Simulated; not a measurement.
# P2Ni2Y, PBE: a self-consistent calculation at fixed positions

Program: an electronic-structure code (development build), plane waves with its own PAW datasets. The cell matches entry 1538586 of the Crystallography Open Database, at 0.981 times its volume per atom.

## Input

Lengths are in Å, energies in eV and positions fractional. Keys for the starting density, mixing and convergence are left out.

```yaml
crystal:
  lattice:
    - [0.0, 3.834456, 0.0]
    - [3.834456, 0.0, 0.0]
    - [1.917228, 1.917228, -4.636324]
  atoms:
    - { symbol: P, position: [0.375, 0.375, 0.25] }
    - { symbol: P, position: [0.625, 0.625, 0.75] }
    - { symbol: Ni, position: [0.75, 0.25, 0.5] }
    - { symbol: Ni, position: [0.25, 0.75, 0.5] }
    - { symbol: "Y", position: [0.0, 0.0, 0.0] }
kpoints:
  mp_grid: { grid: [5, 5, 4], shift: [0.5, 0.5, 0.5] }
magnetization:
  spin_polarized: false
scf:
  occupations: { method: fermi_dirac }
  lower_state_search: "off"
hamiltonian:
  pseudopotentials: { kind: paw }
  xc: pbe
basis:
  ecutwfc: 420
```

## Result

- Free energy: -17044.6040 eV per cell, -3408.9208 eV per atom (its zero depends on the PAW datasets)
- Energy extrapolated to zero smearing: -17044.5804 eV per cell
- Valence electrons: 57
- k-points at the start of the run: 30
- Spin: not polarised

Electrons near each atom are the smooth valence density's integral over a sphere (radii in Å: P 1.39, Ni 1.38, Y 1.40). The spheres may overlap, only waves up to 11 Å⁻¹ are summed, and the values aren't ionic charges.

| Atom | Electrons |
|---|---|
| P 1 | 5.16 |
| P 2 | 5.16 |
| Ni 3 | 18.36 |
| Ni 4 | 18.36 |
| Y 5 | 9.06 |

Long-wave Fourier components of the smooth valence density, as its integral over the cell times exp(-iG·r), in electrons:

| h k l | d, Å | Re | Im |
|---|---|---|---|
| 0 0 1 | 4.636 | -24.0 | 0.00 |
| 0 1 0 | 3.543 | 2.88 | 0.00 |
| 0 1 1 | 3.543 | 2.88 | 0.00 |
| 1 0 0 | 3.543 | 2.88 | 0.00 |
| 1 0 1 | 3.543 | 2.88 | 0.00 |
| 1 1 1 | 2.711 | -18.6 | 0.00 |
| 1 -1 0 | 2.711 | -18.6 | 0.00 |
| 0 1 2 | 2.406 | 5.23 | 0.00 |
| 0 1 -1 | 2.406 | 5.23 | 0.00 |
| 1 0 2 | 2.406 | 5.23 | 0.00 |
| 1 0 -1 | 2.406 | 5.23 | 0.00 |
| 1 1 0 | 2.341 | 27.4 | 0.00 |
| 1 1 2 | 2.341 | 27.4 | 0.00 |
| 1 -1 1 | 2.341 | 27.3 | 0.00 |

This state isn't known to be the ground state.
